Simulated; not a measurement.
# Re2O4, r2SCAN +U with spin-orbit coupling: a self-consistent calculation at fixed positions

Program: an electronic-structure code (development build), plane waves with its own PAW datasets. The cell is a known structure type with other elements put in, at an estimated volume. It was generated, and needn't be a real material.

## Input

Lengths are in Å, energies in eV and positions fractional. Keys for the starting density, mixing and convergence are left out.

```yaml
crystal:
  lattice:
    - [4.74332476, 0.0, 0.0]
    - [0.0, 4.74332476, 0.0]
    - [0.0, 0.0, 3.11803248]
  atoms:
    - { symbol: Re, position: [0.0, 0.0, 0.0] }
    - { symbol: Re, position: [0.5, 0.5, 0.5] }
    - { symbol: O, position: [0.304, 0.304, 0.0] }
    - { symbol: O, position: [0.696, 0.696, 0.0] }
    - { symbol: O, position: [0.804, 0.196, 0.5] }
    - { symbol: O, position: [0.196, 0.804, 0.5] }
kpoints:
  mp_grid: { grid: [4, 4, 6], shift: [0.0, 0.0, 0.5] }
magnetization:
  noncollinear: true
  spin_orbit: true
scf:
  occupations: { method: fermi_dirac }
hamiltonian:
  pseudopotentials: { kind: paw_fr }
  xc: r2scan
  hubbard:
    projectors: all-electron-ortho-atomic
    sites: [{ species: Re, l: d, u_eff: 1.46 }]
basis:
  ecutwfc: 500
```

## Result

- Free energy: -23981.2822 eV per cell, -3996.8804 eV per atom (its zero depends on the PAW datasets)
- Energy extrapolated to zero smearing: -23981.1984 eV per cell
- Valence electrons: 54
- k-points at the start of the run: 18
- Spin: spinor wavefunctions, with every site's spin moment under 0.01 μB

Electrons near each atom are the smooth valence density's integral over a sphere (radii in Å: Re 1.40, O 0.95). The spheres may overlap, only waves up to 11 Å⁻¹ are summed, and the values aren't ionic charges.

| Atom | Electrons |
|---|---|
| Re 1 | 13.88 |
| Re 2 | 13.88 |
| O 3 | 5.78 |
| O 4 | 5.78 |
| O 5 | 5.78 |
| O 6 | 5.78 |

Eigenvalues of the Hubbard occupation matrices (spin and orbital together):

- Re 1 5d: 0.32 0.32 0.34 0.34 0.35 0.35 0.70 0.70 0.82 0.82
- Re 2 5d: 0.32 0.32 0.34 0.34 0.35 0.35 0.70 0.70 0.82 0.82

Long-wave Fourier components of the smooth valence density, as its integral over the cell times exp(-iG·r), in electrons:

| h k l | d, Å | Re | Im |
|---|---|---|---|
| 1 1 0 | 3.354 | 20.0 | 0.00 |
| 1 -1 0 | 3.354 | 20.0 | 0.00 |
| 0 1 1 | 2.606 | 8.50 | 0.00 |
| 0 1 -1 | 2.606 | 8.50 | 0.00 |
| 1 0 1 | 2.606 | 8.50 | 0.00 |
| 1 0 -1 | 2.606 | 8.50 | 0.00 |
| 0 2 0 | 2.372 | 0.78 | 0.00 |
| 2 0 0 | 2.372 | 0.78 | 0.00 |
| 1 1 1 | 2.284 | -12.6 | 0.00 |
| 1 1 -1 | 2.284 | -12.6 | 0.00 |
| 1 -1 1 | 2.284 | 12.6 | 0.00 |
| 1 -1 -1 | 2.284 | 12.6 | 0.00 |
| 1 2 0 | 2.121 | 7.79 | 0.00 |
| 1 -2 0 | 2.121 | -7.79 | 0.00 |

A later search on this cell and these settings reached a state 275 meV per atom lower, so the state above isn't the ground state.
